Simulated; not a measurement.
# Ca2Al4, PBE: a self-consistent calculation at fixed positions

Program: an electronic-structure code (development build), plane waves with its own PAW datasets. The cell is a slab in vacuum. It was generated, and needn't be a real material.

## Input

Lengths are in Å, energies in eV and positions fractional. Keys for the starting density, mixing and convergence are left out.

```yaml
crystal:
  lattice:
    - [5.704635, 0.0, 0.0]
    - [2.901891, -4.882906, 0.0]
    - [0.0, 0.0, 14.028985]
  atoms:
    - { symbol: Ca, position: [0.285266, 0.306873, 0.142675] }
    - { symbol: Ca, position: [0.937841, 0.96432, 0.058804] }
    - { symbol: Al, position: [0.793179, 0.750341, 0.269515] }
    - { symbol: Al, position: [0.767604, 0.266898, 0.273469] }
    - { symbol: Al, position: [0.626336, 0.603126, 0.095783] }
    - { symbol: Al, position: [0.318487, 0.758744, 0.274967] }
kpoints:
  mp_grid: { grid: [4, 4, 1], shift: [0.0, 0.0, 0.0] }
magnetization:
  spin_polarized: false
scf:
  occupations: { method: fermi_dirac }
  lower_state_search: "off"
hamiltonian:
  pseudopotentials: { kind: paw }
  xc: pbe
basis:
  ecutwfc: 420
```

## Result

- Free energy: -5782.0052 eV per cell, -963.6675 eV per atom (its zero depends on the PAW datasets)
- Energy extrapolated to zero smearing: -5781.9399 eV per cell
- Valence electrons: 32
- k-points at the start of the run: 10
- Spin: not polarised

Electrons near each atom are the smooth valence density's integral over a sphere (radii in Å: Ca 1.40, Al 1.40). The spheres may overlap, only waves up to 11 Å⁻¹ are summed, and the values aren't ionic charges.

| Atom | Electrons |
|---|---|
| Ca 1 | 8.45 |
| Ca 2 | 8.38 |
| Al 3 | 1.87 |
| Al 4 | 1.87 |
| Al 5 | 1.89 |
| Al 6 | 1.87 |

Long-wave Fourier components of the smooth valence density, as the integral over the cell of the density times exp(-iG·r), in electrons:

| h k l | d, Å | Re | Im |
|---|---|---|---|
| 0 0 1 | 14.029 | 16.0 | -20.9 |
| 0 0 2 | 7.014 | -1.21 | -14.6 |
| 1 1 0 | 4.947 | 1.42 | 6.09 |
| 1 0 0 | 4.904 | 3.91 | -1.64 |
| 0 1 0 | 4.883 | 3.09 | -2.83 |
| 0 0 3 | 4.676 | -2.11 | -7.33 |
| 1 1 1 | 4.666 | 4.97 | 6.44 |
| 1 1 -1 | 4.666 | -1.59 | 4.03 |
| 1 0 1 | 4.629 | 1.94 | -1.61 |
| 1 0 -1 | 4.629 | 6.82 | -0.55 |
| 0 1 1 | 4.612 | 1.10 | -1.97 |
| 0 1 -1 | 4.612 | 6.77 | -2.34 |
| 1 1 2 | 4.043 | 9.89 | 3.89 |
| 1 1 -2 | 4.043 | -1.01 | 0.06 |

This state isn't known to be the ground state.
